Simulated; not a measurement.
# NaF6P, PBE: a self-consistent calculation at fixed positions

Program: an electronic-structure code (development build), plane waves with its own PAW datasets. The cell is strained, with displaced atoms. It was generated, and needn't be a real material.

## Input

Lengths are in Å, energies in eV and positions fractional. Keys for the starting density, mixing and convergence are left out.

```yaml
crystal:
  lattice:
    - [-0.058533, 3.83795, 3.739156]
    - [3.875824, -0.053557, 3.73418]
    - [4.011332, 3.968482, -0.189065]
  atoms:
    - { symbol: Na, position: [0.504507, 0.502637, 0.479059] }
    - { symbol: F, position: [0.79531, 0.206914, 0.205806] }
    - { symbol: F, position: [0.212732, 0.787099, 0.196979] }
    - { symbol: F, position: [0.220864, 0.782778, 0.801984] }
    - { symbol: F, position: [0.804229, 0.208426, 0.797926] }
    - { symbol: F, position: [0.208311, 0.209579, 0.797577] }
    - { symbol: F, position: [0.79382, 0.804669, 0.197191] }
    - { symbol: P, position: [0.992223, 0.99207, 0.017955] }
kpoints:
  mp_grid: { grid: [4, 4, 4], shift: [0.0, 0.0, 0.0] }
magnetization:
  spin_polarized: false
scf:
  occupations: { method: fermi_dirac }
  lower_state_search: "off"
hamiltonian:
  pseudopotentials: { kind: paw }
  xc: pbe
basis:
  ecutwfc: 420
```

## Result

- Free energy: -7096.7450 eV per cell, -887.0931 eV per atom (its zero depends on the PAW datasets)
- Energy extrapolated to zero smearing: -7096.7450 eV per cell
- Valence electrons: 56
- k-points at the start of the run: 36
- Spin: not polarised

Electrons near each atom are the smooth valence density's integral over a sphere (radii in Å: Na 1.40, F 0.96, P 1.39). The spheres may overlap, only waves up to 11 Å⁻¹ are summed, and the values aren't ionic charges.

| Atom | Electrons |
|---|---|
| Na 1 | 8.31 |
| F 2 | 6.86 |
| F 3 | 6.88 |
| F 4 | 6.80 |
| F 5 | 6.85 |
| F 6 | 6.82 |
| F 7 | 6.95 |
| P 8 | 11.55 |

Long-wave Fourier components of the smooth valence density, as its integral over the cell times exp(-iG·r), in electrons:

| h k l | d, Å | Re | Im |
|---|---|---|---|
| 0 0 1 | 4.691 | 6.97 | -1.12 |
| 1 0 0 | 4.486 | 4.98 | -0.12 |
| 0 1 0 | 4.481 | 4.91 | 0.17 |
| 1 1 1 | 4.394 | 6.45 | -1.07 |
| 0 1 1 | 3.969 | 23.3 | 0.63 |
| 1 0 1 | 3.926 | 23.7 | 0.18 |
| 1 1 0 | 3.825 | 23.3 | -0.28 |
| 1 0 -1 | 2.824 | 0.20 | -1.12 |
| 1 1 2 | 2.816 | 1.16 | 1.71 |
| 0 1 -1 | 2.806 | 0.56 | 0.37 |
| 1 -1 0 | 2.767 | -0.24 | 1.70 |
| 1 2 1 | 2.689 | 0.11 | 1.19 |
| 2 1 1 | 2.678 | 0.53 | 0.47 |
| 0 1 2 | 2.439 | -5.51 | -1.42 |

This state isn't known to be the ground state.
